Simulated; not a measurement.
# SnZr2Sb3, revPBE: a self-consistent calculation at fixed positions

Program: an electronic-structure code (development build), plane waves with its own PAW datasets. The cell is a known structure type with other elements put in, at an estimated volume, with no exact symmetry. It was generated, and needn't be a real material.

## Input

Lengths are in Å, energies in eV and positions fractional. Keys for the starting density, mixing and convergence are left out.

```yaml
crystal:
  lattice:
    - [4.19428067, -0.05285117, 0.13724289]
    - [-0.05285117, 4.15143125, -0.15601835]
    - [0.30291718, -0.34435807, 8.87226749]
  atoms:
    - { symbol: Sn, position: [0.005912, 0.020285, 0.006363] }
    - { symbol: Zr, position: [0.009716, 0.498298, 0.726839] }
    - { symbol: Zr, position: [0.51728, 0.018025, 0.263606] }
    - { symbol: Sb, position: [0.487782, 0.500306, 0.992712] }
    - { symbol: Sb, position: [0.957801, 0.521052, 0.394242] }
    - { symbol: Sb, position: [0.484475, 0.997652, 0.613996] }
kpoints:
  mp_grid: { grid: [4, 4, 2], shift: [0.0, 0.0, 0.0] }
magnetization:
  spin_polarized: false
scf:
  occupations: { method: fermi_dirac }
  lower_state_search: "off"
hamiltonian:
  pseudopotentials: { kind: paw }
  xc: revpbe
basis:
  ecutwfc: 420
```

## Result

- Free energy: -33882.2697 eV per cell, -5647.0449 eV per atom (its zero depends on the PAW datasets)
- Energy extrapolated to zero smearing: -33882.2264 eV per cell
- Valence electrons: 83
- k-points at the start of the run: 20
- Spin: not polarised

Electrons near each atom are the smooth valence density's integral over a sphere (radii in Å: Sn 1.40, Zr 1.40, Sb 1.40). The spheres may overlap, only waves up to 11 Å⁻¹ are summed, and the values aren't ionic charges.

| Atom | Electrons |
|---|---|
| Sn 1 | 12.35 |
| Zr 2 | 9.90 |
| Zr 3 | 9.89 |
| Sb 4 | 13.21 |
| Sb 5 | 13.12 |
| Sb 6 | 13.13 |

Long-wave Fourier components of the smooth valence density, as its integral over the cell times exp(-iG·r), in electrons:

| h k l | d, Å | Re | Im |
|---|---|---|---|
| 0 0 1 | 8.839 | 2.85 | 0.59 |
| 0 0 2 | 4.420 | 10.0 | -1.00 |
| 1 0 0 | 4.186 | -1.08 | 1.02 |
| 0 1 0 | 4.141 | -0.83 | -0.62 |
| 1 0 1 | 3.883 | 2.40 | -1.85 |
| 0 1 -1 | 3.863 | -0.07 | -0.07 |
| 1 0 -1 | 3.691 | -4.90 | -3.02 |
| 0 1 1 | 3.647 | -0.19 | -4.24 |
| 1 0 2 | 3.144 | -3.16 | 12.5 |
| 0 1 -2 | 3.142 | -0.82 | 16.7 |
| 1 -1 0 | 2.976 | -11.6 | -2.29 |
| 0 0 3 | 2.946 | 28.7 | -0.07 |
| 1 0 -2 | 2.945 | 3.50 | -13.6 |
| 0 1 2 | 2.915 | -2.75 | -15.8 |

This state isn't known to be the ground state.
